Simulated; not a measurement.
# Sr4Ga4Pt4, BLYP: a self-consistent calculation at fixed positions

Program: an electronic-structure code (development build), plane waves with its own PAW datasets. The cell is a known structure type with other elements put in, then strained and with its atoms displaced. It was generated, and needn't be a real material.

## Input

Lengths are in Å, energies in eV and positions fractional. Keys for the starting density, mixing and convergence are left out.

```yaml
crystal:
  lattice:
    - [6.445499, -0.005403, -0.047328]
    - [-0.005403, 6.508734, 0.052278]
    - [-0.047328, 0.052278, 6.453736]
  atoms:
    - { symbol: Sr, position: [0.105256, 0.114071, 0.142057] }
    - { symbol: Sr, position: [0.373185, 0.87173, 0.625851] }
    - { symbol: Sr, position: [0.633164, 0.382706, 0.880657] }
    - { symbol: Sr, position: [0.866692, 0.625755, 0.327807] }
    - { symbol: Ga, position: [0.853536, 0.82933, 0.844374] }
    - { symbol: Ga, position: [0.664888, 0.156272, 0.36622] }
    - { symbol: Ga, position: [0.361058, 0.688152, 0.186239] }
    - { symbol: Ga, position: [0.164808, 0.336928, 0.688435] }
    - { symbol: Pt, position: [0.457966, 0.408354, 0.404717] }
    - { symbol: Pt, position: [0.083168, 0.582482, 0.920875] }
    - { symbol: Pt, position: [0.93694, 0.094276, 0.603783] }
    - { symbol: Pt, position: [0.604472, 0.898544, 0.055927] }
kpoints:
  mp_grid: { grid: [3, 3, 3], shift: [0.0, 0.0, 0.5] }
magnetization:
  spin_polarized: false
scf:
  occupations: { method: fermi_dirac }
  lower_state_search: "off"
hamiltonian:
  pseudopotentials: { kind: paw }
  xc: blyp
basis:
  ecutwfc: 420
```

## Result

- Free energy: -79601.5994 eV per cell, -6633.4666 eV per atom (its zero depends on the PAW datasets)
- Energy extrapolated to zero smearing: -79601.4855 eV per cell
- Valence electrons: 164
- k-points at the start of the run: 14
- Spin: not polarised

Electrons near each atom are the smooth valence density's integral over a sphere (radii in Å: Sr 1.40, Ga 1.40, Pt 1.40). The spheres may overlap, only waves up to 11 Å⁻¹ are summed, and the values aren't ionic charges.

| Atom | Electrons |
|---|---|
| Sr 1 | 8.08 |
| Sr 2 | 8.10 |
| Sr 3 | 8.07 |
| Sr 4 | 8.12 |
| Ga 5 | 13.01 |
| Ga 6 | 12.79 |
| Ga 7 | 12.62 |
| Ga 8 | 12.65 |
| Pt 9 | 17.30 |
| Pt 10 | 17.30 |
| Pt 11 | 17.29 |
| Pt 12 | 17.35 |

Long-wave Fourier components of the smooth valence density, as its integral over the cell times exp(-iG·r), in electrons:

| h k l | d, Å | Re | Im |
|---|---|---|---|
| 0 1 0 | 6.508 | 0.41 | 2.05 |
| 0 0 1 | 6.453 | 3.54 | 1.71 |
| 1 0 0 | 6.445 | 0.80 | 5.42 |
| 0 1 1 | 4.620 | 1.88 | 37.1 |
| 1 0 -1 | 4.594 | 2.01 | -30.9 |
| 1 -1 0 | 4.583 | 3.62 | 26.7 |
| 1 1 0 | 4.576 | 3.31 | 22.8 |
| 0 1 -1 | 4.546 | -5.45 | 31.6 |
| 1 0 1 | 4.527 | 7.95 | 34.0 |
| 1 -1 -1 | 3.775 | -10.6 | -3.99 |
| 1 1 1 | 3.734 | -27.6 | -10.3 |
| 1 1 -1 | 3.731 | -23.2 | 14.7 |
| 1 -1 1 | 3.699 | -18.1 | 12.1 |
| 0 2 0 | 3.254 | -0.49 | 1.99 |

This state isn't known to be the ground state.
